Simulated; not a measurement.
# Li8I4F4, a composed functional: a self-consistent calculation at fixed positions

Program: an electronic-structure code (development build), plane waves with its own PAW datasets. The cell is a known structure type with other elements put in, at an estimated volume. It was generated, and needn't be a real material.

## Input

Lengths are in Å, energies in eV and positions fractional. Keys for the starting density, mixing and convergence are left out.

```yaml
crystal:
  lattice:
    - [6.69954, 0.0, 0.0]
    - [0.0, 7.800165, 0.0]
    - [0.0, -1.0e-05, 7.188288]
  atoms:
    - { symbol: Li, position: [0.37857, 0.35009, 0.04479] }
    - { symbol: Li, position: [0.18766, 0.10327, 0.60473] }
    - { symbol: Li, position: [0.12143, 0.64992, 0.5448] }
    - { symbol: Li, position: [0.31234, 0.89673, 0.10473] }
    - { symbol: Li, position: [0.87857, 0.14992, 0.95521] }
    - { symbol: Li, position: [0.68766, 0.39673, 0.39527] }
    - { symbol: Li, position: [0.62143, 0.85008, 0.45521] }
    - { symbol: Li, position: [0.81234, 0.60327, 0.89527] }
    - { symbol: I, position: [0.21346, 0.62605, 0.90368] }
    - { symbol: I, position: [0.28654, 0.37395, 0.40368] }
    - { symbol: I, position: [0.71346, 0.87395, 0.09632] }
    - { symbol: I, position: [0.78654, 0.12605, 0.59632] }
    - { symbol: F, position: [0.21708, 0.12225, 0.92598] }
    - { symbol: F, position: [0.28292, 0.87775, 0.42598] }
    - { symbol: F, position: [0.71708, 0.37775, 0.07402] }
    - { symbol: F, position: [0.78292, 0.62225, 0.57403] }
kpoints:
  mp_grid: { grid: [3, 3, 3], shift: [0.5, 0.5, 0.5] }
magnetization:
  spin_polarized: false
scf:
  occupations: { method: cold, width: 0.0107 }
  lower_state_search: "off"
hamiltonian:
  pseudopotentials: { kind: paw }
  xc: { exchange: { rpw86: 0.68, rpbe: 0.32 }, correlation: pbe }
basis:
  ecutwfc: 420
```

## Result

- Free energy: -35128.0610 eV per cell, -2195.5038 eV per atom (its zero depends on the PAW datasets)
- Energy extrapolated to zero smearing: -35128.0610 eV per cell
- Valence electrons: 120
- k-points at the start of the run: 8
- Spin: not polarised

Electrons near each atom are the smooth valence density's integral over a sphere (radii in Å: Li 1.40, I 1.40, F 0.96). The spheres may overlap, only waves up to 11 Å⁻¹ are summed, and the values aren't ionic charges.

| Atom | Electrons |
|---|---|
| Li 1 | 2.62 |
| Li 2 | 2.57 |
| Li 3 | 2.62 |
| Li 4 | 2.57 |
| Li 5 | 2.62 |
| Li 6 | 2.57 |
| Li 7 | 2.62 |
| Li 8 | 2.57 |
| I 9 | 15.20 |
| I 10 | 15.20 |
| I 11 | 15.20 |
| I 12 | 15.20 |
| F 13 | 6.65 |
| F 14 | 6.65 |
| F 15 | 6.65 |
| F 16 | 6.65 |

Long-wave Fourier components of the smooth valence density, as its integral over the cell times exp(-iG·r), in electrons:

| h k l | d, Å | Re | Im |
|---|---|---|---|
| 0 1 1 | 5.286 | 0.00 | 13.9 |
| 0 1 -1 | 5.286 | 0.00 | 13.9 |
| 1 1 0 | 5.082 | 0.00 | 16.7 |
| 1 -1 0 | 5.082 | 0.00 | 16.7 |
| 1 0 1 | 4.901 | 0.00 | 13.5 |
| 1 0 -1 | 4.901 | 0.00 | -13.5 |
| 1 1 -1 | 4.150 | -2.01 | -10.8 |
| 1 -1 1 | 4.150 | -2.01 | -10.8 |
| 1 1 1 | 4.150 | -2.01 | 10.8 |
| 1 -1 -1 | 4.150 | -2.01 | 10.8 |
| 0 2 0 | 3.900 | -0.08 | 0.00 |
| 0 0 2 | 3.594 | 39.7 | 0.00 |
| 0 2 1 | 3.428 | 43.0 | 0.00 |
| 0 2 -1 | 3.428 | -43.0 | 0.00 |

This state isn't known to be the ground state.
